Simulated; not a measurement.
# Mn3Os3As3, PBE: a self-consistent calculation at fixed positions

Program: an electronic-structure code (development build), plane waves with its own PAW datasets. The cell is a known structure type with other elements put in, then strained and with its atoms displaced. It was generated, and needn't be a real material.

## Input

Lengths are in Å, energies in eV and positions fractional. Keys for the starting density, mixing and convergence are left out.

```yaml
crystal:
  lattice:
    - [6.52517, -0.001693, 0.021608]
    - [-3.264051, 5.654421, 0.000635]
    - [0.012381, 0.007568, 3.753454]
  atoms:
    - { symbol: Mn, position: [0.608728, 0.006759, 0.456133] }
    - { symbol: Mn, position: [0.455843, 0.430887, 0.519152] }
    - { symbol: Mn, position: [0.004754, 0.607779, 0.517072] }
    - { symbol: Os, position: [0.283496, 0.974511, 0.999383] }
    - { symbol: Os, position: [0.750796, 0.731938, 0.989397] }
    - { symbol: Os, position: [0.003663, 0.251888, 0.977137] }
    - { symbol: As, position: [0.952038, 0.996049, 0.460764] }
    - { symbol: As, position: [0.31469, 0.636608, 0.960485] }
    - { symbol: As, position: [0.63344, 0.328919, 0.054185] }
kpoints:
  mp_grid: { grid: [3, 3, 5], shift: [0.0, 0.0, 0.5] }
magnetization:
  spin_polarized: false
scf:
  occupations: { method: fermi_dirac }
  lower_state_search: "off"
hamiltonian:
  pseudopotentials: { kind: paw }
  xc: pbe
basis:
  ecutwfc: 420
```

## Result

- Free energy: -60412.9674 eV per cell, -6712.5519 eV per atom (its zero depends on the PAW datasets)
- Energy extrapolated to zero smearing: -60412.7360 eV per cell
- Valence electrons: 138
- k-points at the start of the run: 23
- Spin: not polarised

Electrons near each atom are the smooth valence density's integral over a sphere (radii in Å: Mn 1.40, Os 1.40, As 1.40). The spheres may overlap, only waves up to 11 Å⁻¹ are summed, and the values aren't ionic charges.

| Atom | Electrons |
|---|---|
| Mn 1 | 14.54 |
| Mn 2 | 14.51 |
| Mn 3 | 14.32 |
| Os 4 | 14.93 |
| Os 5 | 15.09 |
| Os 6 | 15.02 |
| As 7 | 14.85 |
| As 8 | 14.67 |
| As 9 | 14.72 |

Long-wave Fourier components of the smooth valence density, as its integral over the cell times exp(-iG·r), in electrons:

| h k l | d, Å | Re | Im |
|---|---|---|---|
| 0 1 0 | 5.654 | 0.74 | 2.96 |
| 1 -1 0 | 5.653 | 2.93 | 0.19 |
| 1 0 0 | 5.650 | -0.59 | 5.97 |
| 0 0 1 | 3.753 | 9.06 | -1.96 |
| 1 -2 0 | 3.264 | -1.91 | 6.30 |
| 1 1 0 | 3.263 | 11.4 | 9.76 |
| 2 -1 0 | 3.263 | 5.30 | 17.2 |
| 1 0 1 | 3.138 | 2.32 | -5.80 |
| 0 1 1 | 3.133 | -9.87 | -9.07 |
| 1 -1 1 | 3.132 | -8.44 | -0.58 |
| 1 -1 -1 | 3.122 | -1.58 | -2.46 |
| 0 1 -1 | 3.121 | -0.97 | 6.11 |
| 1 0 -1 | 3.115 | -12.3 | -10.7 |
| 0 2 0 | 2.827 | 12.8 | -3.03 |

This state isn't known to be the ground state.
